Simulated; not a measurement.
# EuSbBa2O6, PBE +U: a self-consistent calculation at fixed positions

Program: an electronic-structure code (development build), plane waves with its own PAW datasets. The cell is a known structure type with other elements put in, at an estimated volume. It was generated, and needn't be a real material.

## Input

Lengths are in Å, energies in eV and positions fractional. Keys for the starting density, mixing and convergence are left out.

```yaml
crystal:
  lattice:
    - [0.0, 4.34132542, 4.34132542]
    - [4.34132542, 0.0, 4.34132542]
    - [4.34132542, 4.34132542, 0.0]
  symmetry: { detect: false, time_reversal: true }
  atoms:
    - { symbol: Eu, position: [0.0, 0.0, 0.0], spin: 6.0 }
    - { symbol: Sb, position: [0.5, 0.5, 0.5] }
    - { symbol: Ba, position: [0.25, 0.25, 0.25] }
    - { symbol: Ba, position: [0.75, 0.75, 0.75] }
    - { symbol: O, position: [0.728040956, 0.271959044, 0.271959044] }
    - { symbol: O, position: [0.271959044, 0.728040956, 0.728040956] }
    - { symbol: O, position: [0.271959044, 0.728040956, 0.271959044] }
    - { symbol: O, position: [0.728040956, 0.271959044, 0.728040956] }
    - { symbol: O, position: [0.271959044, 0.271959044, 0.728040956] }
    - { symbol: O, position: [0.728040956, 0.728040956, 0.271959044] }
kpoints:
  mp_grid: { grid: [4, 4, 4], shift: [0.0, 0.0, 0.0] }
magnetization:
  spin_polarized: true
scf:
  occupations: { method: gaussian, width: 0.0647 }
  lower_state_search: "off"
hamiltonian:
  pseudopotentials: { kind: paw }
  xc: pbe
  hubbard:
    projectors: all-electron-ortho-atomic
    sites: [{ l: f, u_eff: 2.99, site: 0 }]
basis:
  ecutwfc: 420
```

## Result

- Free energy: -30563.7373 eV per cell, -3056.3737 eV per atom (its zero depends on the PAW datasets)
- Energy extrapolated to zero smearing: -30563.7373 eV per cell
- Valence electrons: 88
- k-points at the start of the run: 36
- Spin: collinear
- Total spin moment of the cell: about 6.0 μB

Electrons near each atom are the smooth valence density's integral over a sphere (radii in Å: Eu 1.40, Sb 1.40, Ba 1.40, O 0.95). The spheres may overlap, only waves up to 11 Å⁻¹ are summed, and the values aren't ionic charges. The spin moments are the program's own, from other spheres that don't overlap.

| Atom | Electrons | Spin moment, μB |
|---|---|---|
| Eu 1 | 14.71 | 5.94 |
| Sb 2 | 14.03 | 0.00 |
| Ba 3 | 7.32 | 0.00 |
| Ba 4 | 7.32 | 0.00 |
| O 5 | 5.69 | -0.02 |
| O 6 | 5.69 | -0.02 |
| O 7 | 5.69 | -0.02 |
| O 8 | 5.69 | -0.02 |
| O 9 | 5.69 | -0.02 |
| O 10 | 5.69 | -0.02 |

Eigenvalues of the Hubbard occupation matrices (spin up; spin down):

- Eu 1 4f: 0.13 1.00 1.00 1.00 1.00 1.00 1.00; 0.00 0.01 0.01 0.01 0.02 0.02 0.02

Long-wave Fourier components of the smooth valence density, as its integral over the cell times exp(-iG·r), in electrons:

| h k l | d, Å | Re | Im |
|---|---|---|---|
| 0 0 1 | 5.013 | -3.11 | 0.00 |
| 0 1 0 | 5.013 | -3.11 | 0.00 |
| 1 0 0 | 5.013 | -3.11 | 0.00 |
| 1 1 1 | 5.013 | -3.12 | 0.00 |
| 0 1 1 | 4.341 | 23.2 | 0.00 |
| 1 0 1 | 4.341 | 23.2 | 0.00 |
| 1 1 0 | 4.341 | 23.2 | 0.00 |
| 0 1 -1 | 3.070 | 17.1 | 0.00 |
| 1 0 -1 | 3.070 | 17.1 | 0.00 |
| 1 1 2 | 3.070 | 17.1 | 0.00 |
| 1 2 1 | 3.070 | 17.1 | 0.00 |
| 1 -1 0 | 3.070 | 17.1 | 0.00 |
| 2 1 1 | 3.070 | 17.1 | 0.00 |
| 0 1 2 | 2.618 | 1.65 | 0.00 |

This state isn't known to be the ground state.
